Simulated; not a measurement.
# Rb2CrCl4, PBE: a self-consistent calculation at fixed positions

Program: an electronic-structure code (development build), plane waves with its own PAW datasets. The cell is strained, with displaced atoms. It was generated, and needn't be a real material.

## Input

Lengths are in Å, energies in eV and positions fractional. Keys for the starting density, mixing and convergence are left out.

```yaml
crystal:
  lattice:
    - [-0.037835, 5.066867, 0.030866]
    - [5.112834, -0.037835, 0.000891]
    - [2.536132, 2.467188, -7.691374]
  atoms:
    - { symbol: Rb, position: [0.335515, 0.337085, 0.301322] }
    - { symbol: Rb, position: [0.637915, 0.616455, 0.714888] }
    - { symbol: Cr, position: [0.982217, 0.963435, 0.012665], spin: 3.0 }
    - { symbol: Cl, position: [0.640152, 0.120422, 0.713127] }
    - { symbol: Cl, position: [0.127927, 0.605073, 0.729999] }
    - { symbol: Cl, position: [0.339785, 0.834038, 0.318891] }
    - { symbol: Cl, position: [0.830449, 0.392105, 0.300481] }
kpoints:
  mp_grid: { grid: [4, 4, 3], shift: [0.0, 0.0, 0.0] }
magnetization:
  spin_polarized: true
  magnetic_field: -2.81
scf:
  occupations: { method: tetrahedron }
hamiltonian:
  pseudopotentials: { kind: paw }
  xc: pbe
basis:
  ecutwfc: 420
```

## Result

- Free energy: -14230.9056 eV per cell, -2032.9865 eV per atom (its zero depends on the PAW datasets)
- Valence electrons: 60
- k-points at the start of the run: 26
- Spin: collinear
- Total spin moment of the cell: about -4.0 μB

Electrons near each atom are the smooth valence density's integral over a sphere (radii in Å: Rb 1.40, Cr 1.40, Cl 1.28). The spheres may overlap, only waves up to 11 Å⁻¹ are summed, and the values aren't ionic charges. The spin moments are the program's own, from other spheres that don't overlap.

| Atom | Electrons | Spin moment, μB |
|---|---|---|
| Rb 1 | 7.77 | 0.05 |
| Rb 2 | 7.77 | 0.06 |
| Cr 3 | 12.49 | -4.34 |
| Cl 4 | 6.26 | 0.13 |
| Cl 5 | 6.26 | 0.14 |
| Cl 6 | 6.26 | 0.14 |
| Cl 7 | 6.27 | 0.11 |

Long-wave Fourier components of the smooth valence density, as its integral over the cell times exp(-iG·r), in electrons:

| h k l | d, Å | Re | Im |
|---|---|---|---|
| 0 0 1 | 7.707 | 1.60 | -0.13 |
| 0 1 0 | 4.853 | 1.32 | 2.36 |
| 0 1 1 | 4.852 | 5.34 | 1.73 |
| 1 0 0 | 4.830 | 4.11 | 1.12 |
| 1 0 1 | 4.795 | 4.41 | 0.59 |
| 0 0 2 | 3.853 | -14.7 | 2.41 |
| 1 0 -1 | 3.630 | 20.3 | 2.85 |
| 1 -1 0 | 3.626 | 3.10 | -2.21 |
| 0 1 -1 | 3.625 | 17.9 | 3.71 |
| 0 1 2 | 3.623 | 20.0 | 0.12 |
| 1 0 2 | 3.586 | 20.4 | -1.35 |
| 1 1 1 | 3.572 | 2.58 | 3.19 |
| 1 -1 -1 | 3.291 | 13.2 | 0.51 |
| 1 -1 1 | 3.270 | 9.59 | -2.14 |

This state isn't known to be the ground state.
